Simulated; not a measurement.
# O6Ge2La2, a composed functional: a self-consistent calculation at fixed positions

Program: an electronic-structure code (development build), plane waves with its own PAW datasets. The cell is a known structure type with other elements put in, at an estimated volume. It was generated, and needn't be a real material.

## Input

Lengths are in Å, energies in eV and positions fractional. Keys for the starting density, mixing and convergence are left out.

```yaml
crystal:
  lattice:
    - [6.777917, 0.0, 0.0]
    - [0.0, 5.428313, 0.0]
    - [-1.372987, 0.0, 4.253388]
  atoms:
    - { symbol: O, position: [0.38, 0.25, 0.319] }
    - { symbol: O, position: [0.62, 0.75, 0.681] }
    - { symbol: Ge, position: [0.257, 0.25, 0.002] }
    - { symbol: Ge, position: [0.743, 0.75, 0.998] }
    - { symbol: La, position: [0.776, 0.25, 0.62] }
    - { symbol: La, position: [0.224, 0.75, 0.38] }
    - { symbol: O, position: [0.174, 0.02, 0.839] }
    - { symbol: O, position: [0.826, 0.52, 0.161] }
    - { symbol: O, position: [0.826, 0.98, 0.161] }
    - { symbol: O, position: [0.174, 0.48, 0.839] }
kpoints:
  mp_grid: { grid: [3, 4, 4], shift: [0.0, 0.5, 0.0] }
magnetization:
  spin_polarized: false
scf:
  occupations: { method: fermi_dirac, width: 0.0293 }
  lower_state_search: "off"
hamiltonian:
  pseudopotentials: { kind: paw }
  xc: { exchange: rpbe, correlation: vwn5 }
basis:
  ecutwfc: 420
```

## Result

- Free energy: -24776.6638 eV per cell, -2477.6664 eV per atom (its zero depends on the PAW datasets)
- Energy extrapolated to zero smearing: -24776.6451 eV per cell
- Valence electrons: 86
- k-points at the start of the run: 14
- Spin: not polarised

Electrons near each atom are the smooth valence density's integral over a sphere (radii in Å: O 0.95, Ge 1.40, La 1.40). The spheres may overlap, only waves up to 11 Å⁻¹ are summed, and the values aren't ionic charges.

| Atom | Electrons |
|---|---|
| O 1 | 6.21 |
| O 2 | 6.21 |
| Ge 3 | 18.77 |
| Ge 4 | 18.77 |
| La 5 | 8.18 |
| La 6 | 8.18 |
| O 7 | 6.10 |
| O 8 | 6.10 |
| O 9 | 6.10 |
| O 10 | 6.10 |

Long-wave Fourier components of the smooth valence density, as its integral over the cell times exp(-iG·r), in electrons:

| h k l | d, Å | Re | Im |
|---|---|---|---|
| 1 0 0 | 6.450 | 3.81 | 0.00 |
| 0 0 1 | 4.253 | 20.0 | 0.00 |
| 1 0 -1 | 4.192 | 5.19 | 0.00 |
| 1 1 0 | 4.153 | -19.4 | 0.00 |
| 1 -1 0 | 4.153 | 19.4 | 0.00 |
| 0 1 1 | 3.348 | -0.42 | 0.00 |
| 0 1 -1 | 3.348 | 0.42 | 0.00 |
| 1 1 -1 | 3.318 | -33.6 | 0.00 |
| 1 -1 -1 | 3.318 | 33.6 | 0.00 |
| 2 0 0 | 3.225 | -38.8 | 0.00 |
| 1 0 1 | 3.136 | 7.90 | 0.00 |
| 2 0 -1 | 3.062 | -38.9 | 0.00 |
| 2 1 0 | 2.773 | 10.9 | 0.00 |
| 2 -1 0 | 2.773 | -10.9 | 0.00 |

This state isn't known to be the ground state.
